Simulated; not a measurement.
# O6Sr2TiSi, r2SCAN: a self-consistent calculation at fixed positions

Program: an electronic-structure code (development build), plane waves with its own PAW datasets. The cell is a known structure type with other elements put in, at an estimated volume. It was generated, and needn't be a real material.

## Input

Lengths are in Å, energies in eV and positions fractional. Keys for the starting density, mixing and convergence are left out.

```yaml
crystal:
  lattice:
    - [0.0, 3.96399323, 3.96399323]
    - [3.96399323, 0.0, 3.96399323]
    - [3.96399323, 3.96399323, 0.0]
  atoms:
    - { symbol: O, position: [0.75, 0.25, 0.25] }
    - { symbol: O, position: [0.25, 0.75, 0.25] }
    - { symbol: O, position: [0.25, 0.75, 0.75] }
    - { symbol: O, position: [0.75, 0.25, 0.75] }
    - { symbol: O, position: [0.25, 0.25, 0.75] }
    - { symbol: O, position: [0.75, 0.75, 0.25] }
    - { symbol: Sr, position: [0.25, 0.25, 0.25] }
    - { symbol: Sr, position: [0.75, 0.75, 0.75] }
    - { symbol: Ti, position: [0.5, 0.5, 0.5] }
    - { symbol: Si, position: [0.0, 0.0, 0.0] }
kpoints:
  mp_grid: { grid: [4, 4, 4], shift: [0.0, 0.0, 0.0] }
magnetization:
  spin_polarized: false
scf:
  occupations: { method: methfessel_paxton, width: 0.0123 }
  lower_state_search: "off"
hamiltonian:
  pseudopotentials: { kind: paw }
  xc: r2scan
basis:
  ecutwfc: 500
```

## Result

- Free energy: -13680.4988 eV per cell, -1368.0499 eV per atom (its zero depends on the PAW datasets)
- Energy extrapolated to zero smearing: -13680.4988 eV per cell
- Valence electrons: 72
- k-points at the start of the run: 8
- Spin: not polarised

Electrons near each atom are the smooth valence density's integral over a sphere (radii in Å: O 0.95, Sr 1.40, Ti 1.40, Si 1.40). The spheres may overlap, only waves up to 11 Å⁻¹ are summed, and the values aren't ionic charges.

| Atom | Electrons |
|---|---|
| O 1 | 5.72 |
| O 2 | 5.72 |
| O 3 | 5.72 |
| O 4 | 5.72 |
| O 5 | 5.72 |
| O 6 | 5.72 |
| Sr 7 | 8.01 |
| Sr 8 | 8.01 |
| Ti 9 | 11.69 |
| Si 10 | 3.93 |

Long-wave Fourier components of the smooth valence density, as its integral over the cell times exp(-iG·r), in electrons:

| h k l | d, Å | Re | Im |
|---|---|---|---|
| 0 0 1 | 4.577 | -7.16 | 0.00 |
| 0 1 0 | 4.577 | -7.16 | 0.00 |
| 1 0 0 | 4.577 | -7.16 | 0.00 |
| 1 1 1 | 4.577 | -7.16 | 0.00 |
| 0 1 1 | 3.964 | 8.28 | 0.00 |
| 1 0 1 | 3.964 | 8.28 | 0.00 |
| 1 1 0 | 3.964 | 8.28 | 0.00 |
| 0 1 -1 | 2.803 | 7.15 | 0.00 |
| 1 0 -1 | 2.803 | 7.15 | 0.00 |
| 1 1 2 | 2.803 | 7.15 | 0.00 |
| 1 2 1 | 2.803 | 7.15 | 0.00 |
| 1 -1 0 | 2.803 | 7.15 | 0.00 |
| 2 1 1 | 2.803 | 7.15 | 0.00 |
| 0 1 2 | 2.390 | -5.50 | 0.00 |

This state isn't known to be the ground state.
